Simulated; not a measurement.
# Ir6Hf2B8, r2SCAN: a self-consistent calculation at fixed positions

Program: an electronic-structure code (development build), plane waves with its own PAW datasets. The cell is strained, with displaced atoms. It was generated, and needn't be a real material.

## Input

Lengths are in Å, energies in eV and positions fractional. Keys for the starting density, mixing and convergence are left out.

```yaml
crystal:
  lattice:
    - [7.455984, -0.09581, -0.060198]
    - [-3.810966, 6.472903, 0.110141]
    - [-0.02781, 0.042698, 3.494626]
  atoms:
    - { symbol: Ir, position: [0.065466, 0.333655, 0.294789] }
    - { symbol: Ir, position: [0.744424, 0.073922, 0.753655] }
    - { symbol: Ir, position: [0.674241, 0.741882, 0.213385] }
    - { symbol: Ir, position: [0.934863, 0.682945, 0.71512] }
    - { symbol: Ir, position: [0.257186, 0.935481, 0.22996] }
    - { symbol: Ir, position: [0.322601, 0.253797, 0.75585] }
    - { symbol: Hf, position: [0.338982, 0.663248, 0.784677] }
    - { symbol: Hf, position: [0.666438, 0.334932, 0.273701] }
    - { symbol: B, position: [0.001977, 0.99484, 0.98271] }
    - { symbol: B, position: [0.987043, 0.997099, 0.507951] }
    - { symbol: B, position: [0.397123, 0.445662, 0.266239] }
    - { symbol: B, position: [0.953253, 0.395068, 0.748984] }
    - { symbol: B, position: [0.573139, 0.952882, 0.24092] }
    - { symbol: B, position: [0.612305, 0.562094, 0.725109] }
    - { symbol: B, position: [0.033638, 0.599835, 0.242661] }
    - { symbol: B, position: [0.431175, 0.036534, 0.732019] }
kpoints:
  mp_grid: { grid: [3, 3, 5], shift: [0.0, 0.0, 0.0] }
magnetization:
  spin_polarized: false
scf:
  occupations: { method: methfessel_paxton, width: 0.233 }
  lower_state_search: "off"
hamiltonian:
  pseudopotentials: { kind: paw }
  xc: r2scan
basis:
  ecutwfc: 500
```

## Result

- Free energy: -104418.1545 eV per cell, -6526.1347 eV per atom (its zero depends on the PAW datasets)
- Energy extrapolated to zero smearing: -104418.1542 eV per cell
- Valence electrons: 178
- k-points at the start of the run: 23
- Spin: not polarised

Electrons near each atom are the smooth valence density's integral over a sphere (radii in Å: Ir 1.40, Hf 1.40, B 1.15). The spheres may overlap, only waves up to 11 Å⁻¹ are summed, and the values aren't ionic charges.

| Atom | Electrons |
|---|---|
| Ir 1 | 16.68 |
| Ir 2 | 16.72 |
| Ir 3 | 16.75 |
| Ir 4 | 16.68 |
| Ir 5 | 16.62 |
| Ir 6 | 16.58 |
| Hf 7 | 24.23 |
| Hf 8 | 24.23 |
| B 9 | 3.27 |
| B 10 | 3.25 |
| B 11 | 3.36 |
| B 12 | 3.46 |
| B 13 | 3.37 |
| B 14 | 3.41 |
| B 15 | 3.37 |
| B 16 | 3.37 |

Long-wave Fourier components of the smooth valence density, as the integral over the cell of the density times exp(-iG·r), in electrons:

| h k l | d, Å | Re | Im |
|---|---|---|---|
| 1 -1 0 | 6.519 | -9.07 | 0.05 |
| 0 1 0 | 6.422 | -10.6 | 0.08 |
| 1 0 0 | 6.377 | -9.99 | 0.79 |
| 1 -2 0 | 3.754 | 9.07 | -4.41 |
| 2 -1 0 | 3.727 | 7.56 | -1.79 |
| 1 1 0 | 3.672 | 8.91 | -0.35 |
| 0 0 1 | 3.494 | -0.12 | 0.59 |
| 2 -2 0 | 3.260 | -31.8 | -1.86 |
| 0 2 0 | 3.211 | -28.2 | -0.04 |
| 2 0 0 | 3.188 | -27.9 | 0.86 |
| 1 -1 -1 | 3.113 | 20.5 | 3.34 |
| 0 1 1 | 3.101 | -14.0 | 9.72 |
| 1 0 -1 | 3.065 | -24.4 | -4.89 |
| 1 0 1 | 3.062 | 11.9 | -4.52 |

This state isn't known to be the ground state.
